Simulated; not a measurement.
# Pt10PAsMn2, PBEsol: a self-consistent calculation at fixed positions

Program: an electronic-structure code (development build), plane waves with its own PAW datasets. The cell is a crystal's, with a point defect. It was generated, and needn't be a real material.

## Input

Lengths are in Å, energies in eV and positions fractional. Keys for the starting density, mixing and convergence are left out.

```yaml
crystal:
  lattice:
    - [7.694253, 0.012811, -0.000761]
    - [0.006406, 3.844715, -0.003103]
    - [-0.000686, -0.005598, 6.937781]
  atoms:
    - { symbol: Pt, position: [0.997589, 0.464045, 0.270774] }
    - { symbol: Pt, position: [0.492496, 0.532831, 0.277156] }
    - { symbol: Pt, position: [0.257831, 0.013229, 0.288044] }
    - { symbol: Pt, position: [0.75734, 0.025028, 0.277618] }
    - { symbol: Pt, position: [0.004497, 0.482228, 0.718308] }
    - { symbol: Pt, position: [0.500816, 0.502192, 0.730873] }
    - { symbol: Pt, position: [0.257057, 0.97955, 0.730714] }
    - { symbol: Pt, position: [0.731969, 0.029049, 0.713937] }
    - { symbol: Pt, position: [0.008615, 0.009192, 0.008243] }
    - { symbol: Pt, position: [0.492883, 0.992294, 0.002817] }
    - { symbol: P, position: [0.017675, 0.974802, 0.497715] }
    - { symbol: As, position: [0.493764, 0.026141, 0.512009] }
    - { symbol: Mn, position: [0.254973, 0.485578, 0.995251] }
    - { symbol: Mn, position: [0.731337, 0.481775, 0.001641] }
kpoints:
  mp_grid: { grid: [3, 5, 3], shift: [0.5, 0.5, 0.5] }
magnetization:
  spin_polarized: false
scf:
  occupations: { method: fermi_dirac }
  lower_state_search: "off"
hamiltonian:
  pseudopotentials: { kind: paw }
  xc: pbesol
basis:
  ecutwfc: 420
```

## Result

- Free energy: -137128.6416 eV per cell, -9794.9030 eV per atom (its zero depends on the PAW datasets)
- Energy extrapolated to zero smearing: -137128.2741 eV per cell
- Valence electrons: 230
- k-points at the start of the run: 23
- Spin: not polarised

Electrons near each atom are the smooth valence density's integral over a sphere (radii in Å: Pt 1.40, P 1.39, As 1.40, Mn 1.40). The spheres may overlap, only waves up to 11 Å⁻¹ are summed, and the values aren't ionic charges.

| Atom | Electrons |
|---|---|
| Pt 1 | 17.28 |
| Pt 2 | 17.29 |
| Pt 3 | 17.36 |
| Pt 4 | 17.19 |
| Pt 5 | 17.13 |
| Pt 6 | 17.44 |
| Pt 7 | 17.37 |
| Pt 8 | 17.25 |
| Pt 9 | 17.18 |
| Pt 10 | 17.32 |
| P 11 | 5.18 |
| As 12 | 15.12 |
| Mn 13 | 14.71 |
| Mn 14 | 14.61 |

Long-wave Fourier components of the smooth valence density, as its integral over the cell times exp(-iG·r), in electrons:

| h k l | d, Å | Re | Im |
|---|---|---|---|
| 1 0 0 | 7.694 | -14.4 | -3.73 |
| 0 0 1 | 6.938 | 20.2 | 0.22 |
| 1 0 -1 | 5.153 | 6.36 | 2.99 |
| 1 0 1 | 5.152 | 8.19 | -5.16 |
| 2 0 0 | 3.847 | 16.9 | -0.49 |
| 0 1 0 | 3.845 | 16.4 | -9.38 |
| 0 0 2 | 3.469 | -31.6 | -1.75 |
| 1 1 0 | 3.444 | -3.70 | -6.94 |
| 1 -1 0 | 3.435 | -13.7 | 4.20 |
| 0 1 -1 | 3.365 | -11.2 | 0.74 |
| 2 0 -1 | 3.365 | -15.1 | -2.40 |
| 2 0 1 | 3.364 | -3.29 | -2.72 |
| 0 1 1 | 3.361 | -13.6 | -0.64 |
| 1 0 -2 | 3.163 | -12.4 | 0.15 |

This state isn't known to be the ground state.
